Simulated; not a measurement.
# VNb, a composed functional: a self-consistent calculation at fixed positions

Program: an electronic-structure code (development build), plane waves with its own PAW datasets. The system is an isolated atom, molecule or cluster in a periodic box.

## Input

Lengths are in Å, energies in eV and positions fractional. Keys for the starting density, mixing and convergence are left out.

```yaml
crystal:
  lattice:
    - [12.594897, 0.0, 0.0]
    - [0.0, 12.594897, 0.0]
    - [0.0, 0.0, 12.594897]
  atoms:
    - { symbol: V, position: [0.5, 0.5, 0.301506913], spin: 3.0 }
    - { symbol: Nb, position: [0.5, 0.5, 0.698493087], spin: 5.0 }
kpoints:
  mp_grid: { grid: [1, 1, 1], shift: [0.0, 0.0, 0.0] }
magnetization:
  spin_polarized: true
scf:
  occupations: { method: fermi_dirac }
hamiltonian:
  pseudopotentials: { kind: paw }
  xc:
    exchange: { pbe: { weight: 1.0, kappa: 0.979, mu: 0.1312 } }
    correlation: pbe
basis:
  ecutwfc: 420
```

## Result

- Free energy: -7365.8076 eV per cell, -3682.9038 eV per atom (its zero depends on the PAW datasets)
- Energy extrapolated to zero smearing: -7365.5581 eV per cell
- Valence electrons: 26
- k-points at the start of the run: 1
- Spin: collinear
- Total spin moment of the cell: about 0.2 μB

Electrons near each atom are the smooth valence density's integral over a sphere (radii in Å: V 1.40, Nb 1.40). The spheres may overlap, only waves up to 11 Å⁻¹ are summed, and the values aren't ionic charges. The spin moments are the program's own, from other spheres that don't overlap.

| Atom | Electrons | Spin moment, μB |
|---|---|---|
| V 1 | 11.65 | -4.55 |
| Nb 2 | 11.10 | 4.54 |

Long-wave Fourier components of the smooth valence density, as its integral over the cell times exp(-iG·r), in electrons:

| h k l | d, Å | Re | Im |
|---|---|---|---|
| 0 0 1 | 12.595 | -7.98 | -0.06 |
| 0 1 0 | 12.595 | -25.0 | 0.00 |
| 1 0 0 | 12.595 | -25.0 | 0.00 |
| 0 1 1 | 8.906 | 7.68 | 0.21 |
| 0 1 -1 | 8.906 | 7.68 | -0.21 |
| 1 0 1 | 8.906 | 7.68 | 0.21 |
| 1 0 -1 | 8.906 | 7.68 | -0.21 |
| 1 1 0 | 8.906 | 24.0 | 0.00 |
| 1 -1 0 | 8.906 | 24.0 | 0.00 |
| 1 1 1 | 7.272 | -7.41 | -0.35 |
| 1 1 -1 | 7.272 | -7.41 | 0.35 |
| 1 -1 1 | 7.272 | -7.41 | -0.35 |
| 1 -1 -1 | 7.272 | -7.41 | 0.35 |
| 0 0 2 | 6.297 | -17.8 | 0.29 |

This state isn't known to be the ground state.
